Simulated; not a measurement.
# Cu4Hg2S4, a composed functional: a self-consistent calculation at fixed positions

Program: an electronic-structure code (development build), plane waves with its own PAW datasets. The cell is a known structure type with other elements put in, then strained and with its atoms displaced. It was generated, and needn't be a real material.

## Input

Lengths are in Å, energies in eV and positions fractional. Keys for the starting density, mixing and convergence are left out.

```yaml
crystal:
  lattice:
    - [3.806138, -0.012758, 0.07759]
    - [-0.025283, 7.536805, -0.020214]
    - [-1.704643, -0.009763, 5.917733]
  atoms:
    - { symbol: Cu, position: [0.614681, 0.152393, 0.412126] }
    - { symbol: Cu, position: [0.375301, 0.654603, 0.098562] }
    - { symbol: Cu, position: [0.373947, 0.846926, 0.594611] }
    - { symbol: Cu, position: [0.61172, 0.345122, 0.901386] }
    - { symbol: Hg, position: [0.000588, 0.003565, 0.999775] }
    - { symbol: Hg, position: [0.010652, 0.5032, 0.501789] }
    - { symbol: S, position: [0.195711, 0.364738, 0.230722] }
    - { symbol: S, position: [0.789387, 0.87294, 0.257662] }
    - { symbol: S, position: [0.801612, 0.624768, 0.766299] }
    - { symbol: S, position: [0.219076, 0.131567, 0.734599] }
kpoints:
  mp_grid: { grid: [5, 3, 3], shift: [0.0, 0.0, 0.0] }
magnetization:
  spin_polarized: false
scf:
  occupations: { method: tetrahedron }
  lower_state_search: "off"
hamiltonian:
  pseudopotentials: { kind: paw }
  xc: { exchange: pbe, correlation: lda }
basis:
  ecutwfc: 420
```

## Result

- Free energy: -58117.5854 eV per cell, -5811.7585 eV per atom (its zero depends on the PAW datasets)
- Valence electrons: 140
- k-points at the start of the run: 23
- Spin: not polarised

Electrons near each atom are the smooth valence density's integral over a sphere (radii in Å: Cu 1.40, Hg 1.40, S 1.32). The spheres may overlap, only waves up to 11 Å⁻¹ are summed, and the values aren't ionic charges.

| Atom | Electrons |
|---|---|
| Cu 1 | 18.36 |
| Cu 2 | 18.38 |
| Cu 3 | 18.33 |
| Cu 4 | 18.45 |
| Hg 5 | 18.97 |
| Hg 6 | 18.96 |
| S 7 | 5.57 |
| S 8 | 5.62 |
| S 9 | 5.61 |
| S 10 | 5.61 |

Long-wave Fourier components of the smooth valence density, as its integral over the cell times exp(-iG·r), in electrons:

| h k l | d, Å | Re | Im |
|---|---|---|---|
| 0 1 0 | 7.537 | 0.41 | -0.36 |
| 0 0 1 | 5.951 | -0.52 | 0.84 |
| 0 1 -1 | 4.682 | -1.62 | -0.19 |
| 0 1 1 | 4.659 | 0.73 | -0.48 |
| 0 2 0 | 3.768 | 5.84 | -1.32 |
| 1 0 0 | 3.679 | -13.6 | -2.80 |
| 1 0 -1 | 3.566 | 0.92 | 1.21 |
| 1 -1 0 | 3.316 | -26.0 | -0.44 |
| 1 1 0 | 3.296 | 25.0 | 2.13 |
| 1 -1 -1 | 3.229 | 25.3 | 0.77 |
| 1 1 -1 | 3.218 | 26.7 | -1.16 |
| 0 2 -1 | 3.191 | 19.5 | 0.37 |
| 0 2 1 | 3.176 | -20.2 | 0.58 |
| 0 0 2 | 2.976 | 35.9 | -1.09 |

This state isn't known to be the ground state.
